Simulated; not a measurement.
# Ag4O4, r2SCAN: a self-consistent calculation at fixed positions

Program: an electronic-structure code (development build), plane waves with its own PAW datasets. The cell is a known structure type with other elements put in, at an estimated volume, with no exact symmetry. It was generated, and needn't be a real material.

## Input

Lengths are in Å, energies in eV and positions fractional. Keys for the starting density, mixing and convergence are left out.

```yaml
crystal:
  lattice:
    - [5.70545435, -0.16883733, -0.07290518]
    - [-0.100344, 3.46356922, 0.05818876]
    - [-1.6762901, 0.13535294, 5.37010919]
  atoms:
    - { symbol: Ag, position: [0.026056, 0.987339, 0.042119] }
    - { symbol: Ag, position: [0.015055, 0.489879, 0.509717] }
    - { symbol: Ag, position: [0.53027, 0.028409, 0.517536] }
    - { symbol: Ag, position: [0.491695, 0.472692, 0.041675] }
    - { symbol: O, position: [0.283537, 0.364637, 0.216993] }
    - { symbol: O, position: [0.673234, 0.848762, 0.236722] }
    - { symbol: O, position: [0.703561, 0.6812, 0.752366] }
    - { symbol: O, position: [0.286083, 0.187201, 0.755282] }
kpoints:
  mp_grid: { grid: [4, 5, 4], shift: [0.0, 0.0, 0.5] }
magnetization:
  spin_polarized: false
scf:
  occupations: { method: fermi_dirac }
  lower_state_search: "off"
hamiltonian:
  pseudopotentials: { kind: paw }
  xc: r2scan
basis:
  ecutwfc: 500
```

## Result

- Free energy: -32678.1392 eV per cell, -4084.7674 eV per atom (its zero depends on the PAW datasets)
- Energy extrapolated to zero smearing: -32678.1136 eV per cell
- Valence electrons: 100
- k-points at the start of the run: 40
- Spin: not polarised

Electrons near each atom are the smooth valence density's integral over a sphere (radii in Å: Ag 1.40, O 0.95). The spheres may overlap, only waves up to 11 Å⁻¹ are summed, and the values aren't ionic charges.

| Atom | Electrons |
|---|---|
| Ag 1 | 18.11 |
| Ag 2 | 17.99 |
| Ag 3 | 18.39 |
| Ag 4 | 19.10 |
| O 5 | 5.78 |
| O 6 | 5.69 |
| O 7 | 5.63 |
| O 8 | 5.63 |

Long-wave Fourier components of the smooth valence density, as its integral over the cell times exp(-iG·r), in electrons:

| h k l | d, Å | Re | Im |
|---|---|---|---|
| 1 0 0 | 5.420 | -6.31 | -2.60 |
| 0 0 1 | 5.346 | 0.80 | -5.53 |
| 1 0 -1 | 4.578 | 0.45 | -5.52 |
| 0 1 0 | 3.458 | -0.50 | -4.28 |
| 1 0 1 | 3.327 | -2.03 | -4.68 |
| 1 -1 0 | 2.978 | 13.3 | 0.54 |
| 0 1 1 | 2.947 | 0.75 | 2.03 |
| 0 1 -1 | 2.862 | -0.05 | 0.85 |
| 1 1 0 | 2.856 | -13.7 | 6.85 |
| 1 -1 -1 | 2.852 | 40.3 | 0.50 |
| 2 0 -1 | 2.789 | -0.14 | 9.43 |
| 1 0 -2 | 2.759 | 6.99 | -2.59 |
| 2 0 0 | 2.710 | 31.5 | -11.2 |
| 1 1 -1 | 2.675 | 35.8 | 6.14 |

This state isn't known to be the ground state.
